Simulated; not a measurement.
# Ba2Cu3Sb4Cl2, a composed functional: a self-consistent calculation at fixed positions

Program: an electronic-structure code (development build), plane waves with its own PAW datasets. The cell is a known structure type with other elements put in, at an estimated volume. It was generated, and needn't be a real material.

## Input

Lengths are in Å, energies in eV and positions fractional. Keys for the starting density, mixing and convergence are left out.

```yaml
crystal:
  lattice:
    - [0.0, 6.24255566, 0.0]
    - [6.24255566, 0.0, 0.0]
    - [3.12127733, 3.12127733, -7.8119637]
  atoms:
    - { symbol: Ba, position: [0.36, 0.36, 0.28] }
    - { symbol: Ba, position: [0.64, 0.64, 0.72] }
    - { symbol: Cu, position: [0.5, 0.0, 0.0] }
    - { symbol: Cu, position: [0.0, 0.5, 0.0] }
    - { symbol: Cu, position: [0.0, 0.0, 0.0] }
    - { symbol: Sb, position: [0.25, 0.25, 0.0] }
    - { symbol: Sb, position: [0.25, 0.75, 0.0] }
    - { symbol: Sb, position: [0.75, 0.75, 0.0] }
    - { symbol: Sb, position: [0.75, 0.25, 0.0] }
    - { symbol: Cl, position: [0.75, 0.25, 0.5] }
    - { symbol: Cl, position: [0.25, 0.75, 0.5] }
kpoints:
  mp_grid: { grid: [3, 3, 3], shift: [0.0, 0.0, 0.5] }
magnetization:
  spin_polarized: false
scf:
  occupations: { method: fermi_dirac }
  lower_state_search: "off"
hamiltonian:
  pseudopotentials: { kind: paw }
  xc: { exchange: { slater: 0.76, rpw86: 0.24 }, correlation: lyp }
basis:
  ecutwfc: 420
```

## Result

- Free energy: -58651.6570 eV per cell, -5331.9688 eV per atom (its zero depends on the PAW datasets)
- Energy extrapolated to zero smearing: -58651.5332 eV per cell
- Valence electrons: 151
- k-points at the start of the run: 6
- Spin: not polarised

Electrons near each atom are the smooth valence density's integral over a sphere (radii in Å: Ba 1.40, Cu 1.40, Sb 1.40, Cl 1.28). The spheres may overlap, only waves up to 11 Å⁻¹ are summed, and the values aren't ionic charges.

| Atom | Electrons |
|---|---|
| Ba 1 | 7.45 |
| Ba 2 | 7.45 |
| Cu 3 | 19.75 |
| Cu 4 | 19.75 |
| Cu 5 | 19.79 |
| Sb 6 | 13.84 |
| Sb 7 | 13.84 |
| Sb 8 | 13.84 |
| Sb 9 | 13.84 |
| Cl 10 | 6.09 |
| Cl 11 | 6.09 |

Long-wave Fourier components of the smooth valence density, as its integral over the cell times exp(-iG·r), in electrons:

| h k l | d, Å | Re | Im |
|---|---|---|---|
| 0 0 1 | 7.812 | 93.1 | 0.00 |
| 0 1 1 | 5.797 | 8.41 | 0.00 |
| 1 0 1 | 5.797 | 8.41 | 0.00 |
| 0 1 0 | 5.797 | 8.41 | 0.00 |
| 1 0 0 | 5.797 | 8.41 | 0.00 |
| 1 -1 0 | 4.414 | -15.6 | 0.00 |
| 1 1 1 | 4.414 | -15.6 | 0.00 |
| 0 1 2 | 3.999 | 25.1 | 0.00 |
| 1 0 2 | 3.999 | 25.1 | 0.00 |
| 0 1 -1 | 3.999 | 25.1 | 0.00 |
| 1 0 -1 | 3.999 | 25.1 | 0.00 |
| 0 0 2 | 3.906 | 90.9 | 0.00 |
| 1 1 2 | 3.843 | -8.32 | 0.00 |
| 1 -1 1 | 3.843 | -8.32 | 0.00 |

This state isn't known to be the ground state.
